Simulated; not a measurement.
# WNi, PBE: a self-consistent calculation at fixed positions

Program: an electronic-structure code (development build), plane waves with its own PAW datasets. The cell is a known structure type with other elements put in, at an estimated volume. It was generated, and needn't be a real material.

## Input

Lengths are in Å, energies in eV and positions fractional. Keys for the starting density, mixing and convergence are left out.

```yaml
crystal:
  lattice:
    - [3.05932, 0.0, 0.0]
    - [-1.52966, 2.649451, 0.0]
    - [0.0, 0.0, 2.986286]
  atoms:
    - { symbol: W, position: [0.0, 0.0, 0.0] }
    - { symbol: Ni, position: [0.66667, 0.33333, 0.5] }
kpoints:
  mp_grid: { grid: [7, 7, 6], shift: [0.0, 0.0, 0.5] }
magnetization:
  spin_polarized: false
scf:
  occupations: { method: gaussian, width: 0.118 }
  lower_state_search: "off"
hamiltonian:
  pseudopotentials: { kind: paw }
  xc: pbe
basis:
  ecutwfc: 420
```

## Result

- Free energy: -16221.7800 eV per cell, -8110.8900 eV per atom (its zero depends on the PAW datasets)
- Energy extrapolated to zero smearing: -16221.7621 eV per cell
- Valence electrons: 32
- k-points at the start of the run: 24
- Spin: not polarised

Electrons near each atom are the smooth valence density's integral over a sphere (radii in Å: W 1.40, Ni 1.38). The spheres may overlap, only waves up to 11 Å⁻¹ are summed, and the values aren't ionic charges.

| Atom | Electrons |
|---|---|
| W 1 | 13.14 |
| Ni 2 | 19.02 |

Long-wave Fourier components of the smooth valence density, as the integral over the cell of the density times exp(-iG·r), in electrons:

| h k l | d, Å | Re | Im |
|---|---|---|---|
| 0 0 1 | 2.986 | -6.24 | 0.00 |
| 0 1 0 | 2.649 | -0.09 | -11.1 |
| 1 0 0 | 2.649 | -0.09 | 11.1 |
| 1 -1 0 | 2.649 | -0.09 | -11.1 |
| 0 1 1 | 1.982 | 8.99 | 8.93 |
| 0 1 -1 | 1.982 | 8.99 | 8.93 |
| 1 0 1 | 1.982 | 8.99 | -8.93 |
| 1 0 -1 | 1.982 | 8.99 | -8.93 |
| 1 -1 1 | 1.982 | 8.99 | 8.93 |
| 1 -1 -1 | 1.982 | 8.99 | 8.93 |
| 1 1 0 | 1.530 | 9.92 | 0.00 |
| 1 -2 0 | 1.530 | 9.92 | 0.00 |
| 2 -1 0 | 1.530 | 9.92 | 0.00 |
| 0 0 2 | 1.493 | 9.48 | 0.00 |

This state isn't known to be the ground state. Spin polarisation was switched off, and a magnetic state may lie much lower.
